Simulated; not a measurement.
# Sb4Pr2Pd2, r2SCAN +U: a self-consistent calculation at fixed positions

Program: an electronic-structure code (development build), plane waves with its own PAW datasets. The cell is strained, with displaced atoms. It was generated, and needn't be a real material.

## Input

Lengths are in Å, energies in eV and positions fractional. Keys for the starting density, mixing and convergence are left out.

```yaml
crystal:
  lattice:
    - [4.472937, 0.002019, -0.00116]
    - [0.002019, 4.471054, -0.000777]
    - [-0.002544, -0.001705, 9.804389]
  atoms:
    - { symbol: Sb, position: [0.707841, 0.22042, 0.49986] }
    - { symbol: Sb, position: [0.227166, 0.78372, 0.498785] }
    - { symbol: Sb, position: [0.268119, 0.198745, 0.63628] }
    - { symbol: Sb, position: [0.751171, 0.770005, 0.33916] }
    - { symbol: Pr, position: [0.263754, 0.211671, 0.269622], spin: 2.0 }
    - { symbol: Pr, position: [0.759899, 0.701302, 0.75053], spin: 2.0 }
    - { symbol: Pd, position: [0.745786, 0.249608, 0.00924], spin: 1.0 }
    - { symbol: Pd, position: [0.260364, 0.757649, 0.999467], spin: 1.0 }
kpoints:
  mp_grid: { grid: [4, 4, 2], shift: [0.0, 0.0, 0.5] }
magnetization:
  spin_polarized: true
scf:
  occupations: { method: gaussian, width: 0.0701 }
hamiltonian:
  pseudopotentials: { kind: paw }
  xc: r2scan
  hubbard:
    projectors: all-electron-ortho-atomic
    sites: [{ species: Pd, l: d, u_eff: 1.91 }]
basis:
  ecutwfc: 500
```

## Result

- Free energy: -53857.7648 eV per cell, -6732.2206 eV per atom (its zero depends on the PAW datasets)
- Energy extrapolated to zero smearing: -53857.7564 eV per cell
- Valence electrons: 122
- k-points at the start of the run: 16
- Spin: collinear
- Total spin moment of the cell: about 5.2 μB

Electrons near each atom are the smooth valence density's integral over a sphere (radii in Å: Sb 1.40, Pr 1.40, Pd 1.40). The spheres may overlap, only waves up to 11 Å⁻¹ are summed, and the values aren't ionic charges. The spin moments are the program's own, from other spheres that don't overlap.

| Atom | Electrons | Spin moment, μB |
|---|---|---|
| Sb 1 | 13.75 | 0.00 |
| Sb 2 | 13.79 | -0.01 |
| Sb 3 | 13.76 | 0.01 |
| Sb 4 | 13.48 | 0.01 |
| Pr 5 | 10.58 | 2.26 |
| Pr 6 | 10.46 | 2.44 |
| Pd 7 | 17.07 | -0.03 |
| Pd 8 | 17.06 | -0.02 |

Long-wave Fourier components of the smooth valence density, as its integral over the cell times exp(-iG·r), in electrons:

| h k l | d, Å | Re | Im |
|---|---|---|---|
| 0 0 1 | 9.804 | -11.8 | -2.30 |
| 0 0 2 | 4.902 | 29.6 | -0.23 |
| 1 0 0 | 4.473 | -4.18 | -0.17 |
| 0 1 0 | 4.471 | 9.90 | 0.28 |
| 1 0 -1 | 4.070 | -1.73 | 2.38 |
| 1 0 1 | 4.069 | 3.48 | 2.78 |
| 0 1 -1 | 4.069 | -7.96 | 4.94 |
| 0 1 1 | 4.067 | -5.77 | -0.81 |
| 1 0 -2 | 3.305 | 12.6 | -4.35 |
| 0 1 -2 | 3.304 | 21.4 | -1.52 |
| 1 0 2 | 3.303 | -16.6 | -2.36 |
| 0 1 2 | 3.303 | -13.7 | -4.35 |
| 0 0 3 | 3.268 | 25.7 | 1.51 |
| 1 1 0 | 3.164 | 11.7 | -0.72 |

This state isn't known to be the ground state. An open f shell has many self-consistent states, and a run often ends in a higher one.
